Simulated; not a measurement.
# PbNiO3, a composed functional: a self-consistent calculation at fixed positions

Program: an electronic-structure code (development build), plane waves with its own PAW datasets. The cell is a known structure type with other elements put in, at an estimated volume. It was generated, and needn't be a real material.

## Input

Lengths are in Å, energies in eV and positions fractional. Keys for the starting density, mixing and convergence are left out.

```yaml
crystal:
  lattice:
    - [3.84727545, 0.0, 0.0]
    - [0.01034445, 3.84726639, 0.0]
    - [0.01034445, 0.01031524, 3.84724725]
  atoms:
    - { symbol: Pb, position: [0.0, 0.0, 0.0] }
    - { symbol: Ni, position: [0.4864, 0.4864, 0.4864], spin: 2.0 }
    - { symbol: O, position: [0.5093, 0.5093, 0.0181] }
    - { symbol: O, position: [0.0181, 0.5093, 0.5093] }
    - { symbol: O, position: [0.5093, 0.0181, 0.5093] }
kpoints:
  mp_grid: { grid: [5, 5, 5], shift: [0, 0, 0] }
magnetization:
  spin_polarized: true
scf:
  occupations: { method: cold, width: 0.0108 }
hamiltonian:
  pseudopotentials: { kind: paw }
  xc:
    exchange: hjs_pbesol
    correlation: pbesol
    exx: { coeff: 0.217, omega: 0.233 }
basis:
  ecutwfc: 420
```

## Result

- Free energy: -19286.2290 eV per cell, -3857.2458 eV per atom (its zero depends on the PAW datasets)
- Energy extrapolated to zero smearing: -19286.2290 eV per cell
- Valence electrons: 50
- k-points at the start of the run: 19
- Spin: collinear
- Total spin moment of the cell: about 0.0 μB

Electrons near each atom are the smooth valence density's integral over a sphere (radii in Å: Pb 1.40, Ni 1.38, O 0.95). The spheres may overlap, only waves up to 11 Å⁻¹ are summed, and the values aren't ionic charges. The spin moments are the program's own, from other spheres that don't overlap.

| Atom | Electrons | Spin moment, μB |
|---|---|---|
| Pb 1 | 11.66 | -0.10 |
| Ni 2 | 18.75 | 0.80 |
| O 3 | 5.63 | -0.23 |
| O 4 | 5.63 | -0.23 |
| O 5 | 5.63 | -0.23 |

Long-wave Fourier components of the smooth valence density, as the integral over the cell of the density times exp(-iG·r), in electrons:

| h k l | d, Å | Re | Im |
|---|---|---|---|
| 0 0 1 | 3.847 | -10.5 | -1.25 |
| 0 1 0 | 3.847 | -10.5 | -1.25 |
| 1 0 0 | 3.847 | -10.5 | -1.25 |
| 0 1 1 | 2.724 | 15.1 | 3.14 |
| 1 0 1 | 2.724 | 15.1 | 3.14 |
| 1 1 0 | 2.724 | 15.1 | 3.14 |
| 0 1 -1 | 2.717 | 15.2 | 0.00 |
| 1 0 -1 | 2.717 | 15.2 | 0.00 |
| 1 -1 0 | 2.717 | 15.2 | 0.00 |
| 1 1 1 | 2.227 | 4.24 | -5.29 |
| 1 -1 1 | 2.219 | 4.10 | -1.77 |
| 1 -1 -1 | 2.219 | 4.10 | 1.77 |
| 1 1 -1 | 2.219 | 4.10 | -1.77 |
| 0 0 2 | 1.924 | 22.3 | 0.42 |

This state isn't known to be the ground state.
